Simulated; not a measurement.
# YbSi2, a composed functional: a self-consistent calculation at fixed positions

Program: an electronic-structure code (development build), plane waves with its own PAW datasets. The cell matches entry 1541295 of the Crystallography Open Database, at 1.012 times its volume per atom.

## Input

Lengths are in Å, energies in eV and positions fractional. Keys for the starting density, mixing and convergence are left out.

```yaml
crystal:
  lattice:
    - [3.776735, 0.0, 0.0]
    - [-1.8883675, 3.27074748, 0.0]
    - [0.0, 0.0, 4.10813674]
  atoms:
    - { symbol: Yb, position: [0.0, 0.0, 0.0] }
    - { symbol: Si, position: [0.3333, 0.6667, 0.5] }
    - { symbol: Si, position: [0.6666, 0.3333, 0.5] }
kpoints:
  mp_grid: { grid: [6, 6, 5], shift: [0.0, 0.0, 0.0] }
magnetization:
  spin_polarized: false
scf:
  occupations: { method: fermi_dirac }
  lower_state_search: "off"
hamiltonian:
  pseudopotentials: { kind: paw }
  xc: { exchange: { slater: 0.32, b88: 0.68 }, correlation: vwn5 }
basis:
  ecutwfc: 420
```

## Result

- Free energy: -15077.7419 eV per cell, -5025.9140 eV per atom (its zero depends on the PAW datasets)
- Energy extrapolated to zero smearing: -15077.7108 eV per cell
- Valence electrons: 32
- k-points at the start of the run: 39
- Spin: not polarised

Electrons near each atom are the smooth valence density's integral over a sphere (radii in Å: Yb 1.40, Si 1.40). The spheres may overlap, only waves up to 11 Å⁻¹ are summed, and the values aren't ionic charges.

| Atom | Electrons |
|---|---|
| Yb 1 | 22.25 |
| Si 2 | 4.06 |
| Si 3 | 4.06 |

Long-wave Fourier components of the smooth valence density, as its integral over the cell times exp(-iG·r), in electrons:

| h k l | d, Å | Re | Im |
|---|---|---|---|
| 0 0 1 | 4.108 | 15.0 | 0.00 |
| 1 0 0 | 3.271 | 15.9 | 0.00 |
| 1 -1 0 | 3.271 | 15.9 | 0.00 |
| 0 1 0 | 3.271 | 15.9 | 0.00 |
| 1 0 1 | 2.559 | 15.5 | 0.00 |
| 1 0 -1 | 2.559 | 15.5 | 0.00 |
| 1 -1 1 | 2.559 | 15.5 | 0.00 |
| 1 -1 -1 | 2.559 | 15.5 | 0.00 |
| 0 1 1 | 2.559 | 15.5 | 0.00 |
| 0 1 -1 | 2.559 | 15.5 | 0.00 |
| 0 0 2 | 2.054 | 12.4 | 0.00 |
| 2 -1 0 | 1.888 | 11.0 | 0.00 |
| 1 1 0 | 1.888 | 11.0 | 0.00 |
| 1 -2 0 | 1.888 | 11.0 | 0.00 |

This state isn't known to be the ground state.
